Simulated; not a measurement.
# Pr4O8Na2, PBE: a self-consistent calculation at fixed positions

Program: an electronic-structure code (development build), plane waves with its own PAW datasets. The cell is a slab in vacuum. It was generated, and needn't be a real material.

## Input

Lengths are in Å, energies in eV and positions fractional. Keys for the starting density, mixing and convergence are left out.

```yaml
crystal:
  lattice:
    - [3.422879, 0.0, 0.0]
    - [-0.439119, -9.710952, 0.0]
    - [0.0, 0.0, 15.348106]
  atoms:
    - { symbol: Pr, position: [0.511241, 0.332587, 0.043464] }
    - { symbol: Pr, position: [0.497575, 0.661411, 0.382897] }
    - { symbol: Pr, position: [0.500399, 0.171052, 0.236136] }
    - { symbol: Pr, position: [0.483967, 0.821349, 0.175014] }
    - { symbol: O, position: [0.98379, 0.300756, 0.162254] }
    - { symbol: O, position: [0.005185, 0.687573, 0.269845] }
    - { symbol: O, position: [0.02997, 0.180876, 0.355192] }
    - { symbol: O, position: [0.006265, 0.799367, 0.073174] }
    - { symbol: O, position: [0.543168, 0.039242, 0.109606] }
    - { symbol: O, position: [0.48825, 0.941622, 0.325956] }
    - { symbol: O, position: [0.486356, 0.442188, 0.29591] }
    - { symbol: O, position: [0.487928, 0.542288, 0.127317] }
    - { symbol: Na, position: [0.024488, 0.007565, 0.020658] }
    - { symbol: Na, position: [0.98909, 0.494615, 0.206102] }
kpoints:
  mp_grid: { grid: [5, 2, 1], shift: [0.5, 0.5, 0.0] }
magnetization:
  spin_polarized: false
scf:
  occupations: { method: fermi_dirac }
  lower_state_search: "off"
hamiltonian:
  pseudopotentials: { kind: paw }
  xc: pbe
basis:
  ecutwfc: 420
```

## Result

- Free energy: -35251.9093 eV per cell, -2517.9935 eV per atom (its zero depends on the PAW datasets)
- Energy extrapolated to zero smearing: -35251.1850 eV per cell
- Valence electrons: 118
- k-points at the start of the run: 5
- Spin: not polarised

Electrons near each atom are the smooth valence density's integral over a sphere (radii in Å: Pr 1.40, O 0.95, Na 1.40). The spheres may overlap, only waves up to 11 Å⁻¹ are summed, and the values aren't ionic charges.

| Atom | Electrons |
|---|---|
| Pr 1 | 10.43 |
| Pr 2 | 10.38 |
| Pr 3 | 10.37 |
| Pr 4 | 10.39 |
| O 5 | 5.63 |
| O 6 | 5.58 |
| O 7 | 5.33 |
| O 8 | 5.54 |
| O 9 | 5.61 |
| O 10 | 5.37 |
| O 11 | 5.42 |
| O 12 | 5.47 |
| Na 13 | 8.53 |
| Na 14 | 9.08 |

Long-wave Fourier components of the smooth valence density, as its integral over the cell times exp(-iG·r), in electrons:

| h k l | d, Å | Re | Im |
|---|---|---|---|
| 0 0 1 | 15.348 | 29.0 | -82.7 |
| 0 1 0 | 9.711 | -1.07 | -0.54 |
| 0 1 1 | 8.206 | 8.03 | -3.68 |
| 0 1 -1 | 8.206 | 4.88 | -13.4 |
| 0 0 2 | 7.674 | -19.5 | -18.6 |
| 0 1 2 | 6.021 | 4.22 | -2.66 |
| 0 1 -2 | 6.021 | 13.6 | -0.09 |
| 0 0 3 | 5.116 | 7.74 | -9.31 |
| 0 2 0 | 4.856 | -2.06 | -0.70 |
| 0 2 1 | 4.629 | 1.80 | 18.6 |
| 0 2 -1 | 4.629 | 9.25 | 12.5 |
| 0 1 3 | 4.526 | 13.3 | -7.72 |
| 0 1 -3 | 4.526 | 2.97 | 2.18 |
| 0 2 2 | 4.103 | 17.5 | 3.04 |

This state isn't known to be the ground state.
